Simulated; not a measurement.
# GaNb4S8, a composed functional: a self-consistent calculation at fixed positions

Program: an electronic-structure code (development build), plane waves with its own PAW datasets. The cell is strained, with displaced atoms. It was generated, and needn't be a real material.

## Input

Lengths are in Å, energies in eV and positions fractional. Keys for the starting density, mixing and convergence are left out.

```yaml
crystal:
  lattice:
    - [0.067809, 5.128396, 5.083491]
    - [5.048843, 0.124025, 5.027274]
    - [5.150756, 5.174092, 0.022113]
  atoms:
    - { symbol: Ga, position: [0.954817, 0.991457, 0.011841] }
    - { symbol: Nb, position: [0.628463, 0.584118, 0.62194] }
    - { symbol: Nb, position: [0.179789, 0.682216, 0.572312] }
    - { symbol: Nb, position: [0.583936, 0.61832, 0.222991] }
    - { symbol: Nb, position: [0.618463, 0.171056, 0.554197] }
    - { symbol: S, position: [0.298163, 0.349766, 0.40816] }
    - { symbol: S, position: [0.909337, 0.380275, 0.352474] }
    - { symbol: S, position: [0.37835, 0.340186, 0.937915] }
    - { symbol: S, position: [0.349903, 0.943275, 0.311562] }
    - { symbol: S, position: [0.857531, 0.836303, 0.898497] }
    - { symbol: S, position: [0.370695, 0.83403, 0.893612] }
    - { symbol: S, position: [0.921317, 0.827968, 0.421119] }
    - { symbol: S, position: [0.886736, 0.351603, 0.908256] }
kpoints:
  mp_grid: { grid: [3, 3, 3], shift: [0.0, 0.0, 0.0] }
magnetization:
  spin_polarized: false
scf:
  occupations: { method: fermi_dirac, width: 0.0201 }
  lower_state_search: "off"
hamiltonian:
  pseudopotentials: { kind: paw }
  xc: { exchange: { slater: 0.33, rpbe: 0.67 }, correlation: pbe }
basis:
  ecutwfc: 420
```

## Result

- Free energy: -28884.7442 eV per cell, -2221.9034 eV per atom (its zero depends on the PAW datasets)
- Energy extrapolated to zero smearing: -28884.7389 eV per cell
- Valence electrons: 113
- k-points at the start of the run: 14
- Spin: not polarised

Electrons near each atom are the smooth valence density's integral over a sphere (radii in Å: Ga 1.40, Nb 1.40, S 1.32). The spheres may overlap, only waves up to 11 Å⁻¹ are summed, and the values aren't ionic charges.

| Atom | Electrons |
|---|---|
| Ga 1 | 12.36 |
| Nb 2 | 11.15 |
| Nb 3 | 11.67 |
| Nb 4 | 11.59 |
| Nb 5 | 11.12 |
| S 6 | 5.19 |
| S 7 | 5.44 |
| S 8 | 5.13 |
| S 9 | 5.61 |
| S 10 | 5.45 |
| S 11 | 5.26 |
| S 12 | 5.63 |
| S 13 | 5.36 |

Long-wave Fourier components of the smooth valence density, as the integral over the cell of the density times exp(-iG·r), in electrons:

| h k l | d, Å | Re | Im |
|---|---|---|---|
| 1 1 1 | 5.931 | -8.67 | -4.97 |
| 0 0 1 | 5.897 | -10.8 | 1.31 |
| 1 0 0 | 5.828 | -5.00 | 10.1 |
| 0 1 0 | 5.742 | -5.12 | 12.4 |
| 1 0 1 | 5.087 | 12.1 | 3.04 |
| 0 1 1 | 5.064 | 15.1 | -1.50 |
| 1 1 0 | 5.044 | 19.0 | 0.78 |
| 1 1 2 | 3.650 | 12.3 | 14.6 |
| 2 1 1 | 3.610 | 11.1 | 4.24 |
| 1 0 -1 | 3.586 | 12.5 | 0.93 |
| 1 2 1 | 3.561 | 8.69 | -9.13 |
| 0 1 -1 | 3.554 | 13.0 | -1.07 |
| 1 -1 0 | 3.530 | 9.24 | -2.68 |
| 2 1 2 | 3.104 | 11.9 | -13.1 |

This state isn't known to be the ground state.
